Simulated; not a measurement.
# Cl, r2SCAN: a self-consistent calculation at fixed positions

Program: an electronic-structure code (development build), plane waves with its own PAW datasets. The system is an isolated atom, molecule or cluster in a periodic box.

## Input

Lengths are in Å, energies in eV and positions fractional. Keys for the starting density, mixing and convergence are left out.

```yaml
crystal:
  lattice:
    - [10.464955, 0.0, 0.0]
    - [0.0, 9.523638, 0.0]
    - [0.0, 0.0, 9.562749]
  atoms:
    - { symbol: Cl, position: [0.169183, 0.654478, 0.30196] }
kpoints:
  mp_grid: { grid: [1, 1, 1], shift: [0.0, 0.0, 0.0] }
magnetization:
  spin_polarized: false
scf:
  occupations: { method: fermi_dirac }
  lower_state_search: "off"
hamiltonian:
  pseudopotentials: { kind: paw }
  xc: r2scan
basis:
  ecutwfc: 500
```

## Result

- Free energy: -1081.8345 eV per cell, -1081.8345 eV per atom (its zero depends on the PAW datasets)
- Energy extrapolated to zero smearing: -1081.6993 eV per cell
- Valence electrons: 7
- k-points at the start of the run: 1
- Spin: not polarised

Electrons near each atom are the smooth valence density's integral over a sphere (radii in Å: Cl 1.28). The spheres may overlap, only waves up to 11 Å⁻¹ are summed, and the values aren't ionic charges.

| Atom | Electrons |
|---|---|
| Cl 1 | 5.83 |

Long-wave Fourier components of the smooth valence density, as its integral over the cell times exp(-iG·r), in electrons:

| h k l | d, Å | Re | Im |
|---|---|---|---|
| 1 0 0 | 10.465 | 3.20 | -5.75 |
| 0 0 1 | 9.563 | -2.08 | -6.16 |
| 0 1 0 | 9.524 | -3.67 | 5.36 |
| 1 0 1 | 7.059 | -6.02 | -1.10 |
| 1 0 -1 | 7.059 | 4.11 | 4.53 |
| 1 1 0 | 7.044 | 2.73 | 5.47 |
| 1 -1 0 | 7.044 | -6.09 | 0.56 |
| 0 1 1 | 6.748 | 5.81 | 1.63 |
| 0 1 -1 | 6.748 | -3.63 | -4.83 |
| 1 1 1 | 5.671 | 4.00 | -4.03 |
| 1 1 -1 | 5.671 | -5.63 | 0.77 |
| 1 -1 1 | 5.671 | 2.31 | 5.19 |
| 1 -1 -1 | 5.671 | 1.32 | -5.53 |
| 2 0 0 | 5.232 | -2.89 | -4.66 |

This state isn't known to be the ground state.
